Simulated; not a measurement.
# Rb4Se6, r2SCAN: a self-consistent calculation at fixed positions

Program: an electronic-structure code (development build), plane waves with its own PAW datasets. The cell matches entry 1527165 of the Crystallography Open Database, at 0.986 times its volume per atom.

## Input

Lengths are in Å, energies in eV and positions fractional. Keys for the starting density, mixing and convergence are left out.

```yaml
crystal:
  lattice:
    - [3.910051, 5.404192, 0.0]
    - [3.910051, -5.404192, 0.0]
    - [0.0, 0.0, -7.940549]
  atoms:
    - { symbol: Rb, position: [0.0982, 0.9018, 0.0481] }
    - { symbol: Rb, position: [0.9018, 0.0982, 0.5481] }
    - { symbol: Se, position: [0.7883, 0.2117, 0.0] }
    - { symbol: Se, position: [0.2117, 0.7883, 0.5] }
    - { symbol: Se, position: [0.0736, 0.4014, 0.1727] }
    - { symbol: Se, position: [0.9264, 0.5986, 0.6727] }
    - { symbol: Se, position: [0.5986, 0.9264, 0.1727] }
    - { symbol: Se, position: [0.4014, 0.0736, 0.6727] }
    - { symbol: Rb, position: [0.5777, 0.4223, 0.3295] }
    - { symbol: Rb, position: [0.4223, 0.5777, 0.8295] }
kpoints:
  mp_grid: { grid: [3, 3, 3], shift: [0.0, 0.0, 0.0] }
magnetization:
  spin_polarized: false
scf:
  occupations: { method: gaussian, width: 0.0396 }
  lower_state_search: "off"
hamiltonian:
  pseudopotentials: { kind: paw }
  xc: r2scan
basis:
  ecutwfc: 500
```

## Result

- Free energy: -45990.3211 eV per cell, -4599.0321 eV per atom (its zero depends on the PAW datasets)
- Energy extrapolated to zero smearing: -45990.3211 eV per cell
- Valence electrons: 132
- k-points at the start of the run: 8
- Spin: not polarised

Electrons near each atom are the smooth valence density's integral over a sphere (radii in Å: Rb 1.40, Se 1.40). The spheres may overlap, only waves up to 11 Å⁻¹ are summed, and the values aren't ionic charges.

| Atom | Electrons |
|---|---|
| Rb 1 | 7.47 |
| Rb 2 | 7.47 |
| Se 3 | 15.02 |
| Se 4 | 15.02 |
| Se 5 | 15.04 |
| Se 6 | 15.04 |
| Se 7 | 15.04 |
| Se 8 | 15.04 |
| Rb 9 | 7.46 |
| Rb 10 | 7.46 |

Long-wave Fourier components of the smooth valence density, as its integral over the cell times exp(-iG·r), in electrons:

| h k l | d, Å | Re | Im |
|---|---|---|---|
| 0 1 0 | 6.336 | 8.38 | 0.00 |
| 1 0 0 | 6.336 | 8.38 | 0.00 |
| 1 -1 0 | 5.404 | -39.2 | 0.00 |
| 0 1 1 | 4.952 | -6.36 | -18.0 |
| 0 1 -1 | 4.952 | 6.36 | -18.0 |
| 1 0 1 | 4.952 | 6.36 | 18.0 |
| 1 0 -1 | 4.952 | -6.36 | 18.0 |
| 1 -1 1 | 4.468 | 29.3 | 28.1 |
| 1 -1 -1 | 4.468 | -29.3 | 28.1 |
| 0 0 2 | 3.970 | -0.37 | -39.0 |
| 1 1 0 | 3.910 | -3.16 | 0.00 |
| 0 1 2 | 3.364 | 15.2 | -12.9 |
| 0 1 -2 | 3.364 | 15.2 | 12.9 |
| 1 0 2 | 3.364 | 15.2 | -12.9 |

This state isn't known to be the ground state.
